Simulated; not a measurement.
# Ru2Tl2O4, revPBE with spin-orbit coupling: a self-consistent calculation at fixed positions

Program: an electronic-structure code (development build), plane waves with its own PAW datasets. The cell is a known structure type with other elements put in, at an estimated volume. It was generated, and needn't be a real material.

## Input

Lengths are in Å, energies in eV and positions fractional. Keys for the starting density, mixing and convergence are left out.

```yaml
crystal:
  lattice:
    - [1.601085, 2.773159, 0.0]
    - [-3.20217, 5.546318, 0.0]
    - [0.0, -1.848769, 5.832343]
  atoms:
    - { symbol: Ru, position: [0.5, 0.25, 0.5], spin: 2, spin_axis: [0.0, -0.30217, 0.95325] }
    - { symbol: Ru, position: [0.5, 0.75, 0.5], spin: 2, spin_axis: [0.0, -0.30217, 0.95325] }
    - { symbol: Tl, position: [0.0, 0.0, 0.0] }
    - { symbol: Tl, position: [0.0, 0.5, 0.0] }
    - { symbol: O, position: [0.235, 0.1175, 0.705] }
    - { symbol: O, position: [0.235, 0.6175, 0.705] }
    - { symbol: O, position: [0.765, 0.3825, 0.295] }
    - { symbol: O, position: [0.765, 0.8825, 0.295] }
kpoints:
  mp_grid: { grid: [7, 4, 3], shift: [0.5, 0.0, 0.0] }
magnetization:
  noncollinear: true
  spin_orbit: true
scf:
  occupations: { method: fermi_dirac, width: 0.068 }
hamiltonian:
  pseudopotentials: { kind: paw_fr }
  xc: revpbe
basis:
  ecutwfc: 420
```

## Result

- Free energy: -37018.8561 eV per cell, -4627.3570 eV per atom (its zero depends on the PAW datasets)
- Energy extrapolated to zero smearing: -37018.8118 eV per cell
- Valence electrons: 82
- k-points at the start of the run: 43
- Spin: spinor wavefunctions
- Total spin moment of the cell: about (-0.1, 0.2, 1.9) μB

Electrons near each atom are the smooth valence density's integral over a sphere (radii in Å: Ru 1.40, Tl 1.40, O 0.95). The spheres may overlap, only waves up to 11 Å⁻¹ are summed, and the values aren't ionic charges. The spin moments are the program's own, under a smooth weight round each atom that overlaps its neighbours', so an atom can show some of a neighbour's spin and they needn't add up to the total.

| Atom | Electrons | Spin moment (x, y, z), μB |
|---|---|---|
| Ru 1 | 14.95 | -0.02, 0.07, 0.72 |
| Ru 2 | 14.95 | -0.02, 0.07, 0.72 |
| Tl 3 | 11.34 | 0.00, 0.00, 0.00 |
| Tl 4 | 11.34 | 0.00, 0.00, 0.00 |
| O 5 | 5.59 | 0.00, 0.01, 0.11 |
| O 6 | 5.59 | 0.00, 0.01, 0.11 |
| O 7 | 5.59 | 0.00, 0.01, 0.11 |
| O 8 | 5.59 | 0.00, 0.01, 0.11 |

Long-wave Fourier components of the smooth valence density, as its integral over the cell times exp(-iG·r), in electrons:

| h k l | d, Å | Re | Im |
|---|---|---|---|
| 0 0 1 | 5.832 | -12.2 | 0.00 |
| 0 0 2 | 2.916 | 17.4 | 0.00 |
| 0 2 0 | 2.739 | -3.57 | 0.00 |
| 1 0 0 | 2.739 | -3.57 | 0.00 |
| 1 2 -1 | 2.739 | -3.57 | 0.00 |
| 0 2 -1 | 2.643 | 13.1 | 0.00 |
| 1 0 -1 | 2.643 | 13.1 | 0.00 |
| 1 2 0 | 2.643 | 13.1 | 0.00 |
| 0 2 1 | 2.342 | 38.2 | 0.00 |
| 1 0 1 | 2.342 | 38.2 | 0.00 |
| 1 2 -2 | 2.342 | 38.2 | 0.00 |
| 1 2 1 | 2.173 | 1.58 | 0.00 |
| 0 2 -2 | 2.173 | 1.58 | 0.00 |
| 1 0 -2 | 2.173 | 1.58 | 0.00 |

This state isn't known to be the ground state.
